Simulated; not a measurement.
# Sn2N10Li2Ta2, PBE: a self-consistent calculation at fixed positions

Program: an electronic-structure code (development build), plane waves with its own PAW datasets. The cell is a known structure type with other elements put in, then strained and with its atoms displaced. It was generated, and needn't be a real material.

## Input

Lengths are in Å, energies in eV and positions fractional. Keys for the starting density, mixing and convergence are left out.

```yaml
crystal:
  lattice:
    - [3.990705, 4.198286, -0.00666]
    - [3.971549, -4.180404, -0.008468]
    - [3.898473, 0.007273, -6.822052]
  atoms:
    - { symbol: Sn, position: [0.363156, 0.642992, 0.748154] }
    - { symbol: Sn, position: [0.637743, 0.346718, 0.255523] }
    - { symbol: "N", position: [0.697939, 0.693105, 0.65287] }
    - { symbol: "N", position: [0.300976, 0.295498, 0.852585] }
    - { symbol: "N", position: [0.304579, 0.299989, 0.350868] }
    - { symbol: "N", position: [0.697063, 0.700115, 0.142943] }
    - { symbol: "N", position: [0.241631, 0.766583, 0.937491] }
    - { symbol: "N", position: [0.230502, 0.762904, 0.560125] }
    - { symbol: "N", position: [0.769973, 0.231053, 0.060652] }
    - { symbol: "N", position: [0.757543, 0.248367, 0.437452] }
    - { symbol: "N", position: [0.073653, 0.926239, 0.247434] }
    - { symbol: "N", position: [0.935969, 0.078315, 0.746165] }
    - { symbol: Li, position: [0.291616, 0.705877, 0.254233] }
    - { symbol: Li, position: [0.703312, 0.30025, 0.753574] }
    - { symbol: Ta, position: [0.991273, 0.007064, 0.995437] }
    - { symbol: Ta, position: [0.000695, 0.997798, 0.505482] }
kpoints:
  mp_grid: { grid: [4, 4, 3], shift: [0.5, 0.5, 0.5] }
magnetization:
  spin_polarized: false
scf:
  occupations: { method: fermi_dirac }
  lower_state_search: "off"
hamiltonian:
  pseudopotentials: { kind: paw }
  xc: pbe
basis:
  ecutwfc: 420
```

## Result

- Free energy: -36143.7633 eV per cell, -2258.9852 eV per atom (its zero depends on the PAW datasets)
- Energy extrapolated to zero smearing: -36143.4509 eV per cell
- Valence electrons: 110
- k-points at the start of the run: 24
- Spin: not polarised

Electrons near each atom are the smooth valence density's integral over a sphere (radii in Å: Sn 1.40, N 1.02, Li 1.40, Ta 1.40). The spheres may overlap, only waves up to 11 Å⁻¹ are summed, and the values aren't ionic charges.

| Atom | Electrons |
|---|---|
| Sn 1 | 14.01 |
| Sn 2 | 14.18 |
| N 3 | 4.91 |
| N 4 | 4.84 |
| N 5 | 4.91 |
| N 6 | 4.80 |
| N 7 | 4.85 |
| N 8 | 4.91 |
| N 9 | 4.97 |
| N 10 | 4.94 |
| N 11 | 4.68 |
| N 12 | 4.81 |
| Li 13 | 3.20 |
| Li 14 | 3.15 |
| Ta 15 | 11.83 |
| Ta 16 | 11.65 |

Long-wave Fourier components of the smooth valence density, as its integral over the cell times exp(-iG·r), in electrons:

| h k l | d, Å | Re | Im |
|---|---|---|---|
| 0 0 1 | 6.815 | -0.34 | 0.85 |
| 1 0 0 | 5.340 | 7.91 | 0.31 |
| 0 1 0 | 5.318 | 8.88 | -0.96 |
| 1 0 1 | 5.310 | 15.5 | 1.25 |
| 0 1 1 | 5.291 | -15.2 | -0.33 |
| 1 -1 0 | 4.189 | 14.5 | 0.11 |
| 1 1 1 | 3.981 | 1.29 | 0.05 |
| 1 0 -1 | 3.586 | -12.2 | -0.08 |
| 0 1 -1 | 3.579 | 14.0 | -0.07 |
| 1 -1 -1 | 3.570 | 20.9 | 0.44 |
| 1 -1 1 | 3.568 | -20.2 | 3.36 |
| 1 0 2 | 3.560 | 37.0 | -0.47 |
| 0 1 2 | 3.554 | 37.5 | -0.39 |
| 1 1 0 | 3.453 | 47.3 | -0.09 |

This state isn't known to be the ground state.
